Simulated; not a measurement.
# Fe4As4, PBE: a self-consistent calculation at fixed positions

Program: an electronic-structure code (development build), plane waves with its own PAW datasets. The cell is strained, with displaced atoms. It was generated, and needn't be a real material.

## Input

Lengths are in Å, energies in eV and positions fractional. Keys for the starting density, mixing and convergence are left out.

```yaml
crystal:
  lattice:
    - [5.493914, 0.028418, -0.021297]
    - [0.031478, 6.043004, 0.017358]
    - [-0.013198, 0.009711, 3.38106]
  atoms:
    - { symbol: Fe, position: [0.979012, 0.168527, 0.313228] }
    - { symbol: Fe, position: [0.018226, 0.802995, 0.778353] }
    - { symbol: Fe, position: [0.465607, 0.297294, 0.286948] }
    - { symbol: Fe, position: [0.481295, 0.706167, 0.763489] }
    - { symbol: As, position: [0.179425, 0.597939, 0.294987] }
    - { symbol: As, position: [0.84598, 0.424992, 0.730756] }
    - { symbol: As, position: [0.652059, 0.939794, 0.162737] }
    - { symbol: As, position: [0.310007, 0.059619, 0.787676] }
kpoints:
  mp_grid: { grid: [4, 3, 5], shift: [0.0, 0.0, 0.0] }
magnetization:
  spin_polarized: false
scf:
  occupations: { method: fermi_dirac }
  lower_state_search: "off"
hamiltonian:
  pseudopotentials: { kind: paw }
  xc: pbe
basis:
  ecutwfc: 420
```

## Result

- Free energy: -37345.8391 eV per cell, -4668.2299 eV per atom (its zero depends on the PAW datasets)
- Energy extrapolated to zero smearing: -37345.6828 eV per cell
- Valence electrons: 124
- k-points at the start of the run: 31
- Spin: not polarised

Electrons near each atom are the smooth valence density's integral over a sphere (radii in Å: Fe 1.40, As 1.40). The spheres may overlap, only waves up to 11 Å⁻¹ are summed, and the values aren't ionic charges.

| Atom | Electrons |
|---|---|
| Fe 1 | 16.01 |
| Fe 2 | 16.29 |
| Fe 3 | 15.90 |
| Fe 4 | 16.18 |
| As 5 | 14.54 |
| As 6 | 14.29 |
| As 7 | 14.56 |
| As 8 | 14.68 |

Long-wave Fourier components of the smooth valence density, as its integral over the cell times exp(-iG·r), in electrons:

| h k l | d, Å | Re | Im |
|---|---|---|---|
| 0 1 0 | 6.043 | 5.72 | 2.86 |
| 1 0 0 | 5.494 | 0.89 | -7.05 |
| 1 1 0 | 4.086 | 2.30 | 0.05 |
| 1 -1 0 | 4.044 | -7.13 | 0.73 |
| 0 0 1 | 3.381 | -0.52 | 2.69 |
| 0 2 0 | 3.021 | -10.6 | -3.60 |
| 0 1 1 | 2.958 | -15.3 | 8.04 |
| 0 1 -1 | 2.943 | 33.8 | 10.4 |
| 1 0 -1 | 2.889 | -7.21 | 0.09 |
| 1 0 1 | 2.869 | -5.52 | 6.20 |
| 2 0 0 | 2.747 | 22.1 | 6.54 |
| 1 2 0 | 2.659 | -20.4 | 0.49 |
| 1 -2 0 | 2.636 | 24.0 | 7.66 |
| 1 1 -1 | 2.607 | -38.2 | 1.65 |

This state isn't known to be the ground state.
